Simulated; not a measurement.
# Pb4As2O6Cl4, PBE: a self-consistent calculation at fixed positions

Program: an electronic-structure code (development build), plane waves with its own PAW datasets. The cell is strained, with displaced atoms. It was generated, and needn't be a real material.

## Input

Lengths are in Å, energies in eV and positions fractional. Keys for the starting density, mixing and convergence are left out.

```yaml
crystal:
  lattice:
    - [6.477373, 0.037235, -0.018911]
    - [0.032094, 5.621056, 0.005213]
    - [-0.140501, 0.008117, 9.468155]
  atoms:
    - { symbol: Pb, position: [0.284495, 0.24874, 0.446791] }
    - { symbol: Pb, position: [0.713161, 0.758726, 0.557515] }
    - { symbol: Pb, position: [0.528828, 0.247127, 0.837802] }
    - { symbol: Pb, position: [0.470701, 0.751297, 0.16306] }
    - { symbol: As, position: [0.767323, 0.253823, 0.304598] }
    - { symbol: As, position: [0.228395, 0.750848, 0.68697] }
    - { symbol: O, position: [0.741421, 0.243496, 0.125426] }
    - { symbol: O, position: [0.255511, 0.754043, 0.883304] }
    - { symbol: O, position: [0.592949, 0.017503, 0.350231] }
    - { symbol: O, position: [0.404263, 0.514717, 0.646005] }
    - { symbol: O, position: [0.396532, 0.982651, 0.649709] }
    - { symbol: O, position: [0.594312, 0.480102, 0.35464] }
    - { symbol: Cl, position: [0.249201, 0.245623, 0.096442] }
    - { symbol: Cl, position: [0.760484, 0.746689, 0.898755] }
    - { symbol: Cl, position: [0.883742, 0.24896, 0.662549] }
    - { symbol: Cl, position: [0.108167, 0.747119, 0.339525] }
kpoints:
  mp_grid: { grid: [3, 3, 2], shift: [0.0, 0.5, 0.5] }
magnetization:
  spin_polarized: false
scf:
  occupations: { method: fermi_dirac }
  lower_state_search: "off"
hamiltonian:
  pseudopotentials: { kind: paw }
  xc: pbe
basis:
  ecutwfc: 420
```

## Result

- Free energy: -65061.9180 eV per cell, -4066.3699 eV per atom (its zero depends on the PAW datasets)
- Energy extrapolated to zero smearing: -65061.7788 eV per cell
- Valence electrons: 150
- k-points at the start of the run: 9
- Spin: not polarised

Electrons near each atom are the smooth valence density's integral over a sphere (radii in Å: Pb 1.40, As 1.40, O 0.95, Cl 1.28). The spheres may overlap, only waves up to 11 Å⁻¹ are summed, and the values aren't ionic charges.

| Atom | Electrons |
|---|---|
| Pb 1 | 11.77 |
| Pb 2 | 11.76 |
| Pb 3 | 11.73 |
| Pb 4 | 11.73 |
| As 5 | 15.43 |
| As 6 | 15.10 |
| O 7 | 5.61 |
| O 8 | 5.47 |
| O 9 | 5.67 |
| O 10 | 5.69 |
| O 11 | 5.72 |
| O 12 | 5.70 |
| Cl 13 | 6.10 |
| Cl 14 | 6.09 |
| Cl 15 | 6.17 |
| Cl 16 | 6.17 |

Long-wave Fourier components of the smooth valence density, as its integral over the cell times exp(-iG·r), in electrons:

| h k l | d, Å | Re | Im |
|---|---|---|---|
| 0 0 1 | 9.468 | -22.6 | 0.01 |
| 1 0 0 | 6.476 | -34.4 | -0.16 |
| 0 1 0 | 5.621 | 1.09 | -0.20 |
| 1 0 -1 | 5.390 | -19.1 | -0.04 |
| 1 0 1 | 5.301 | 16.2 | 1.07 |
| 0 1 1 | 4.837 | -18.7 | 0.06 |
| 0 1 -1 | 4.829 | 19.0 | -0.86 |
| 0 0 2 | 4.734 | -18.3 | -1.20 |
| 1 1 0 | 4.269 | 15.8 | 0.74 |
| 1 -1 0 | 4.221 | -16.4 | -1.12 |
| 1 1 -1 | 3.907 | 15.1 | 0.23 |
| 1 1 1 | 3.877 | -2.92 | -0.78 |
| 1 -1 -1 | 3.874 | -15.6 | -1.15 |
| 1 0 -2 | 3.854 | 15.7 | -2.11 |

This state isn't known to be the ground state.
